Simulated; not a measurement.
# Cu2W4, r2SCAN with spin-orbit coupling: a self-consistent calculation at fixed positions

Program: an electronic-structure code (development build), plane waves with its own PAW datasets. The cell is a known structure type with other elements put in, at an estimated volume. It was generated, and needn't be a real material.

## Input

Lengths are in Å, energies in eV and positions fractional. Keys for the starting density, mixing and convergence are left out.

```yaml
crystal:
  lattice:
    - [0.0, 0.0, 4.960858]
    - [3.08566, -3.08566, 2.480429]
    - [3.08566, 3.08566, -2.480429]
  atoms:
    - { symbol: Cu, position: [0.25, 0.0, 0.0] }
    - { symbol: Cu, position: [0.75, 0.0, 0.0] }
    - { symbol: W, position: [0.6581, 0.5, 0.8162] }
    - { symbol: W, position: [0.1581, 0.1838, 0.5] }
    - { symbol: W, position: [0.3419, 0.5, 0.1838] }
    - { symbol: W, position: [0.8419, 0.8162, 0.5] }
kpoints:
  mp_grid: { grid: [5, 4, 4], shift: [0.5, 0.5, 0.5] }
magnetization:
  noncollinear: true
  spin_orbit: true
scf:
  occupations: { method: fermi_dirac }
hamiltonian:
  pseudopotentials: { kind: paw_fr }
  xc: r2scan
basis:
  ecutwfc: 500
```

## Result

- Free energy: -54748.5728 eV per cell, -9124.7621 eV per atom (its zero depends on the PAW datasets)
- Energy extrapolated to zero smearing: -54748.4882 eV per cell
- Valence electrons: 94
- k-points at the start of the run: 26
- Spin: spinor wavefunctions, with every site's spin moment under 0.01 μB

Electrons near each atom are the smooth valence density's integral over a sphere (radii in Å: Cu 1.40, W 1.40). The spheres may overlap, only waves up to 11 Å⁻¹ are summed, and the values aren't ionic charges.

| Atom | Electrons |
|---|---|
| Cu 1 | 19.29 |
| Cu 2 | 19.29 |
| W 3 | 12.26 |
| W 4 | 12.26 |
| W 5 | 12.26 |
| W 6 | 12.26 |

Long-wave Fourier components of the smooth valence density, as its integral over the cell times exp(-iG·r), in electrons:

| h k l | d, Å | Re | Im |
|---|---|---|---|
| 0 0 1 | 4.364 | 21.1 | 0.00 |
| 0 1 0 | 4.364 | 21.1 | 0.00 |
| 0 1 1 | 3.086 | 17.3 | 0.00 |
| 0 1 -1 | 3.086 | 17.3 | 0.00 |
| 2 1 -1 | 2.480 | -3.87 | 0.00 |
| 1 1 1 | 2.412 | 16.5 | 0.00 |
| 1 2 0 | 2.412 | -16.5 | 0.00 |
| 1 2 -1 | 2.412 | 16.5 | 0.00 |
| 1 -1 0 | 2.412 | 16.5 | 0.00 |
| 1 -1 -1 | 2.412 | -16.5 | 0.00 |
| 1 0 1 | 2.412 | -16.5 | 0.00 |
| 1 0 -2 | 2.412 | 16.5 | 0.00 |
| 1 1 -2 | 2.412 | -16.5 | 0.00 |
| 0 0 2 | 2.182 | 27.3 | 0.00 |

This state isn't known to be the ground state.
